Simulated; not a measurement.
# Ba3Zn3O6, r2SCAN: a self-consistent calculation at fixed positions

Program: an electronic-structure code (development build), plane waves with its own PAW datasets. The cell is a slab in vacuum. It was generated, and needn't be a real material.

## Input

Lengths are in Å, energies in eV and positions fractional. Keys for the starting density, mixing and convergence are left out.

```yaml
crystal:
  lattice:
    - [6.686815, 0.0, 0.0]
    - [0.74839, 10.444671, 0.0]
    - [0.0, 0.0, 18.98397471]
  atoms:
    - { symbol: Ba, position: [0.813223, 0.910013, 0.52060567] }
    - { symbol: Ba, position: [0.173813, 0.601856, 0.50074527] }
    - { symbol: Ba, position: [0.492261, 0.272077, 0.5167479] }
    - { symbol: Zn, position: [0.333655, 0.855693, 0.54052447] }
    - { symbol: Zn, position: [0.650965, 0.613357, 0.46350554] }
    - { symbol: Zn, position: [0.999368, 0.358113, 0.55070499] }
    - { symbol: O, position: [0.154054, 0.310827, 0.46112996] }
    - { symbol: O, position: [0.471973, 0.002101, 0.55225393] }
    - { symbol: O, position: [0.835193, 0.472139, 0.51140555] }
    - { symbol: O, position: [0.89674, 0.195814, 0.5505846] }
    - { symbol: O, position: [0.535124, 0.715889, 0.5116344] }
    - { symbol: O, position: [0.185635, 0.891761, 0.44774607] }
kpoints:
  mp_grid: { grid: [3, 2, 1], shift: [0.5, 0.5, 0.0] }
magnetization:
  spin_polarized: false
scf:
  occupations: { method: fermi_dirac }
  lower_state_search: "off"
hamiltonian:
  pseudopotentials: { kind: paw }
  xc: r2scan
efield:
  axis: 3
  dipole_correction: true
  amplitude: -0.165
basis:
  ecutwfc: 500
```

## Result

- Free energy: -31276.6112 eV per cell, -2606.3843 eV per atom (its zero depends on the PAW datasets)
- Energy extrapolated to zero smearing: -31276.5085 eV per cell
- Valence electrons: 102
- k-points at the start of the run: 3
- Spin: not polarised

Electrons near each atom are the smooth valence density's integral over a sphere (radii in Å: Ba 1.40, Zn 1.40, O 0.95). The spheres may overlap, only waves up to 11 Å⁻¹ are summed, and the values aren't ionic charges.

| Atom | Electrons |
|---|---|
| Ba 1 | 7.34 |
| Ba 2 | 7.35 |
| Ba 3 | 7.33 |
| Zn 4 | 11.69 |
| Zn 5 | 12.36 |
| Zn 6 | 12.20 |
| O 7 | 5.48 |
| O 8 | 5.60 |
| O 9 | 5.67 |
| O 10 | 5.50 |
| O 11 | 5.85 |
| O 12 | 5.43 |

Long-wave Fourier components of the smooth valence density, as its integral over the cell times exp(-iG·r), in electrons:

| h k l | d, Å | Re | Im |
|---|---|---|---|
| 0 0 1 | 18.984 | -97.8 | 7.56 |
| 0 1 0 | 10.445 | -6.01 | 5.85 |
| 0 0 2 | 9.492 | 86.2 | -13.9 |
| 0 1 1 | 9.151 | 10.1 | -2.62 |
| 0 1 -1 | 9.151 | 2.42 | -9.41 |
| 0 1 2 | 7.025 | -14.0 | 0.08 |
| 0 1 -2 | 7.025 | 0.01 | 12.8 |
| 1 0 0 | 6.670 | -0.02 | -2.29 |
| 0 0 3 | 6.328 | -69.3 | 18.1 |
| 1 0 1 | 6.293 | -0.49 | 2.69 |
| 1 0 -1 | 6.293 | 1.20 | 1.19 |
| 1 1 0 | 5.813 | -6.58 | -27.7 |
| 1 1 1 | 5.558 | 8.32 | 24.6 |
| 1 1 -1 | 5.558 | 4.33 | 28.1 |

This state isn't known to be the ground state.
